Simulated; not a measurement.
# F4Ni8, r2SCAN: a self-consistent calculation at fixed positions

Program: an electronic-structure code (development build), plane waves with its own PAW datasets. The cell is a known structure type with other elements put in, at an estimated volume. It was generated, and needn't be a real material.

## Input

Lengths are in Å, energies in eV and positions fractional. Keys for the starting density, mixing and convergence are left out.

```yaml
crystal:
  lattice:
    - [8.41268096, 0.0, 0.0]
    - [0.0, 4.20634048, 0.0]
    - [0.0, 0.0, 4.20634048]
  atoms:
    - { symbol: F, position: [0.0, 0.0, 0.0] }
    - { symbol: F, position: [0.5, 0.0, 0.0] }
    - { symbol: F, position: [0.25, 0.5, 0.5] }
    - { symbol: F, position: [0.75, 0.5, 0.5] }
    - { symbol: Ni, position: [0.125, 0.25, 0.25] }
    - { symbol: Ni, position: [0.625, 0.25, 0.25] }
    - { symbol: Ni, position: [0.125, 0.75, 0.75] }
    - { symbol: Ni, position: [0.625, 0.75, 0.75] }
    - { symbol: Ni, position: [0.375, 0.75, 0.25] }
    - { symbol: Ni, position: [0.875, 0.75, 0.25] }
    - { symbol: Ni, position: [0.375, 0.25, 0.75] }
    - { symbol: Ni, position: [0.875, 0.25, 0.75] }
kpoints:
  mp_grid: { grid: [2, 4, 4], shift: [0.0, 0.0, 0.0] }
magnetization:
  spin_polarized: true
scf:
  occupations: { method: fermi_dirac, width: 0.0702 }
hamiltonian:
  pseudopotentials: { kind: paw }
  xc: r2scan
basis:
  ecutwfc: 500
```

## Result

- Free energy: -49990.2698 eV per cell, -4165.8558 eV per atom (its zero depends on the PAW datasets)
- Energy extrapolated to zero smearing: -49990.2348 eV per cell
- Valence electrons: 172
- k-points at the start of the run: 12
- Spin: collinear
- Total spin moment of the cell: about 5.3 μB

Electrons near each atom are the smooth valence density's integral over a sphere (radii in Å: F 0.96, Ni 1.38). The spheres may overlap, only waves up to 11 Å⁻¹ are summed, and the values aren't ionic charges. The spin moments are the program's own, from other spheres that don't overlap.

| Atom | Electrons | Spin moment, μB |
|---|---|---|
| F 1 | 6.90 | 0.02 |
| F 2 | 6.90 | 0.02 |
| F 3 | 6.90 | 0.02 |
| F 4 | 6.90 | 0.02 |
| Ni 5 | 17.90 | 0.79 |
| Ni 6 | 17.90 | 0.79 |
| Ni 7 | 17.90 | 0.79 |
| Ni 8 | 17.90 | 0.79 |
| Ni 9 | 17.90 | 0.79 |
| Ni 10 | 17.90 | 0.79 |
| Ni 11 | 17.90 | 0.79 |
| Ni 12 | 17.90 | 0.79 |

Long-wave Fourier components of the smooth valence density, as its integral over the cell times exp(-iG·r), in electrons:

| h k l | d, Å | Re | Im |
|---|---|---|---|
| 0 1 1 | 2.974 | 20.8 | 0.00 |
| 0 1 -1 | 2.974 | 20.8 | 0.00 |
| 2 0 1 | 2.974 | 20.8 | 0.00 |
| 2 0 -1 | 2.974 | 20.8 | 0.00 |
| 2 1 0 | 2.974 | 20.8 | 0.00 |
| 2 -1 0 | 2.974 | 20.8 | 0.00 |
| 2 1 1 | 2.429 | 0.00 | 97.0 |
| 2 1 -1 | 2.429 | 0.00 | -97.0 |
| 2 -1 1 | 2.429 | 0.00 | -97.0 |
| 2 -1 -1 | 2.429 | 0.00 | 97.0 |
| 0 0 2 | 2.103 | -71.1 | 0.00 |
| 0 2 0 | 2.103 | -71.1 | 0.00 |
| 4 0 0 | 2.103 | -71.1 | 0.00 |
| 2 1 2 | 1.717 | 13.4 | 0.00 |

This state isn't known to be the ground state.
